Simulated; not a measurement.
# Rh3Pa, PBE: a self-consistent calculation at fixed positions

Program: an electronic-structure code (development build), plane waves with its own PAW datasets. The cell is strained, with displaced atoms. It was generated, and needn't be a real material.

## Input

Lengths are in Å, energies in eV and positions fractional. Keys for the starting density, mixing and convergence are left out.

```yaml
crystal:
  lattice:
    - [4.017822, 0.119527, -0.036427]
    - [0.119527, 3.958717, -0.049658]
    - [-0.036427, -0.049658, 4.089863]
  atoms:
    - { symbol: Rh, position: [0.022707, 0.49053, 0.491827] }
    - { symbol: Rh, position: [0.499569, 0.997573, 0.499132] }
    - { symbol: Rh, position: [0.492145, 0.500406, 0.006115] }
    - { symbol: Pa, position: [0.001178, 0.016587, 0.992201] }
kpoints:
  mp_grid: { grid: [5, 5, 5], shift: [0.5, 0.0, 0.0] }
magnetization:
  spin_polarized: false
scf:
  occupations: { method: fermi_dirac }
  lower_state_search: "off"
hamiltonian:
  pseudopotentials: { kind: paw }
  xc: pbe
basis:
  ecutwfc: 420
```

## Result

- Free energy: -32859.8293 eV per cell, -8214.9573 eV per atom (its zero depends on the PAW datasets)
- Energy extrapolated to zero smearing: -32859.7709 eV per cell
- Valence electrons: 64
- k-points at the start of the run: 63
- Spin: not polarised

Electrons near each atom are the smooth valence density's integral over a sphere (radii in Å: Rh 1.40, Pa 1.40). The spheres may overlap, only waves up to 11 Å⁻¹ are summed, and the values aren't ionic charges.

| Atom | Electrons |
|---|---|
| Rh 1 | 16.47 |
| Rh 2 | 16.45 |
| Rh 3 | 16.49 |
| Pa 4 | 10.01 |

Long-wave Fourier components of the smooth valence density, as its integral over the cell times exp(-iG·r), in electrons:

| h k l | d, Å | Re | Im |
|---|---|---|---|
| 0 0 1 | 4.088 | -5.83 | -0.89 |
| 1 0 0 | 4.012 | -5.97 | -2.58 |
| 0 1 0 | 3.953 | -5.88 | -1.29 |
| 1 1 0 | 2.903 | -6.02 | 0.65 |
| 1 0 -1 | 2.888 | -5.79 | 0.81 |
| 0 1 -1 | 2.876 | -6.05 | -1.06 |
| 1 0 1 | 2.840 | -5.96 | 1.06 |
| 0 1 1 | 2.808 | -6.05 | 1.09 |
| 1 -1 0 | 2.735 | -5.80 | 3.00 |
| 1 1 -1 | 2.401 | 28.3 | -0.76 |
| 1 1 1 | 2.335 | 27.4 | -0.16 |
| 1 -1 1 | 2.279 | 26.3 | -0.80 |
| 1 -1 -1 | 2.268 | 25.9 | -1.31 |
| 0 0 2 | 2.044 | 22.3 | 0.41 |

This state isn't known to be the ground state.
